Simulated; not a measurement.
# LaGe3Rh, PBE: a self-consistent calculation at fixed positions

Program: an electronic-structure code (development build), plane waves with its own PAW datasets. The cell is a known structure type with other elements put in, at an estimated volume. It was generated, and needn't be a real material.

## Input

Lengths are in Å, energies in eV and positions fractional. Keys for the starting density, mixing and convergence are left out.

```yaml
crystal:
  lattice:
    - [0.0, 4.37617, 0.0]
    - [4.37617, 0.0, 0.0]
    - [2.188085, 2.188085, -5.027788]
  atoms:
    - { symbol: La, position: [0.0, 0.0, 0.0] }
    - { symbol: Ge, position: [0.7615, 0.2615, 0.477] }
    - { symbol: Ge, position: [0.2615, 0.7615, 0.477] }
    - { symbol: Rh, position: [0.6553, 0.6553, 0.6894] }
    - { symbol: Ge, position: [0.4112, 0.4112, 0.1776] }
kpoints:
  mp_grid: { grid: [5, 5, 4], shift: [0.5, 0.5, 0.5] }
magnetization:
  spin_polarized: false
scf:
  occupations: { method: fermi_dirac }
  lower_state_search: "off"
hamiltonian:
  pseudopotentials: { kind: paw }
  xc: pbe
basis:
  ecutwfc: 420
```

## Result

- Free energy: -25541.6953 eV per cell, -5108.3391 eV per atom (its zero depends on the PAW datasets)
- Energy extrapolated to zero smearing: -25541.6667 eV per cell
- Valence electrons: 70
- k-points at the start of the run: 30
- Spin: not polarised

Electrons near each atom are the smooth valence density's integral over a sphere (radii in Å: La 1.40, Ge 1.40, Rh 1.40). The spheres may overlap, only waves up to 11 Å⁻¹ are summed, and the values aren't ionic charges.

| Atom | Electrons |
|---|---|
| La 1 | 8.24 |
| Ge 2 | 13.16 |
| Ge 3 | 13.16 |
| Rh 4 | 16.56 |
| Ge 5 | 13.15 |

Long-wave Fourier components of the smooth valence density, as its integral over the cell times exp(-iG·r), in electrons:

| h k l | d, Å | Re | Im |
|---|---|---|---|
| 0 0 1 | 5.028 | -16.4 | -0.97 |
| 0 1 0 | 4.013 | -10.8 | 4.94 |
| 0 1 1 | 4.013 | -10.8 | -4.93 |
| 1 0 0 | 4.013 | -10.8 | 4.94 |
| 1 0 1 | 4.013 | -10.8 | -4.93 |
| 1 1 1 | 3.094 | 5.33 | 0.00 |
| 1 -1 0 | 3.094 | 5.32 | 0.00 |
| 0 1 2 | 2.661 | 13.4 | 6.93 |
| 0 1 -1 | 2.661 | 13.4 | -6.93 |
| 1 0 2 | 2.661 | 13.4 | 6.93 |
| 1 0 -1 | 2.661 | 13.4 | -6.93 |
| 1 1 0 | 2.635 | 21.1 | -3.33 |
| 1 1 2 | 2.635 | 21.1 | 3.33 |
| 1 -1 1 | 2.635 | 21.1 | 3.33 |

This state isn't known to be the ground state.
